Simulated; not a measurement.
# Tl4Ca2O8, PBE: a self-consistent calculation at fixed positions

Program: an electronic-structure code (development build), plane waves with its own PAW datasets. The cell is strained, with displaced atoms. It was generated, and needn't be a real material.

## Input

Lengths are in Å, energies in eV and positions fractional. Keys for the starting density, mixing and convergence are left out.

```yaml
crystal:
  lattice:
    - [3.426179, -0.024536, -0.014984]
    - [1.75375, -5.579492, -0.089493]
    - [0.047217, -0.155921, -10.617442]
  atoms:
    - { symbol: Tl, position: [0.359289, 0.262467, 0.923577] }
    - { symbol: Tl, position: [0.625293, 0.736842, 0.426549] }
    - { symbol: Tl, position: [0.632252, 0.72999, 0.070565] }
    - { symbol: Tl, position: [0.370665, 0.272684, 0.571025] }
    - { symbol: Ca, position: [0.107283, 0.784645, 0.751591] }
    - { symbol: Ca, position: [0.908785, 0.213597, 0.241137] }
    - { symbol: O, position: [0.28944, 0.42605, 0.371562] }
    - { symbol: O, position: [0.724839, 0.571678, 0.871801] }
    - { symbol: O, position: [0.709904, 0.566098, 0.623193] }
    - { symbol: O, position: [0.297325, 0.420281, 0.125517] }
    - { symbol: O, position: [0.992006, 0.00673, 0.991542] }
    - { symbol: O, position: [0.002509, 0.998614, 0.501976] }
    - { symbol: O, position: [0.459436, 0.074554, 0.745051] }
    - { symbol: O, position: [0.545543, 0.920508, 0.247141] }
kpoints:
  mp_grid: { grid: [6, 3, 2], shift: [0.0, 0.0, 0.0] }
magnetization:
  spin_polarized: false
scf:
  occupations: { method: fermi_dirac }
  lower_state_search: "off"
hamiltonian:
  pseudopotentials: { kind: paw }
  xc: pbe
basis:
  ecutwfc: 420
```

## Result

- Free energy: -53947.8120 eV per cell, -3853.4151 eV per atom (its zero depends on the PAW datasets)
- Energy extrapolated to zero smearing: -53947.7987 eV per cell
- Valence electrons: 120
- k-points at the start of the run: 20
- Spin: not polarised

Electrons near each atom are the smooth valence density's integral over a sphere (radii in Å: Tl 1.40, Ca 1.40, O 0.95). The spheres may overlap, only waves up to 11 Å⁻¹ are summed, and the values aren't ionic charges.

| Atom | Electrons |
|---|---|
| Tl 1 | 11.23 |
| Tl 2 | 11.24 |
| Tl 3 | 11.20 |
| Tl 4 | 11.26 |
| Ca 5 | 8.53 |
| Ca 6 | 8.54 |
| O 7 | 5.52 |
| O 8 | 5.54 |
| O 9 | 5.54 |
| O 10 | 5.54 |
| O 11 | 5.55 |
| O 12 | 5.53 |
| O 13 | 5.63 |
| O 14 | 5.62 |

Long-wave Fourier components of the smooth valence density, as its integral over the cell times exp(-iG·r), in electrons:

| h k l | d, Å | Re | Im |
|---|---|---|---|
| 0 0 1 | 10.614 | 0.35 | 0.57 |
| 0 1 0 | 5.565 | 0.13 | -0.51 |
| 0 0 2 | 5.307 | 8.72 | -0.18 |
| 0 1 1 | 4.989 | 0.99 | -0.27 |
| 0 1 -1 | 4.870 | -0.18 | -0.66 |
| 0 1 2 | 3.898 | -4.94 | 0.49 |
| 0 1 -2 | 3.785 | -2.77 | -0.47 |
| 0 0 3 | 3.538 | -1.65 | 1.14 |
| 1 1 0 | 3.287 | -14.6 | -0.68 |
| 1 0 0 | 3.261 | -14.5 | -0.44 |
| 1 1 1 | 3.155 | -6.99 | -0.30 |
| 1 1 -1 | 3.125 | 5.62 | -0.89 |
| 1 0 -1 | 3.118 | -4.66 | -0.01 |
| 1 0 1 | 3.117 | 6.81 | 0.93 |

This state isn't known to be the ground state.
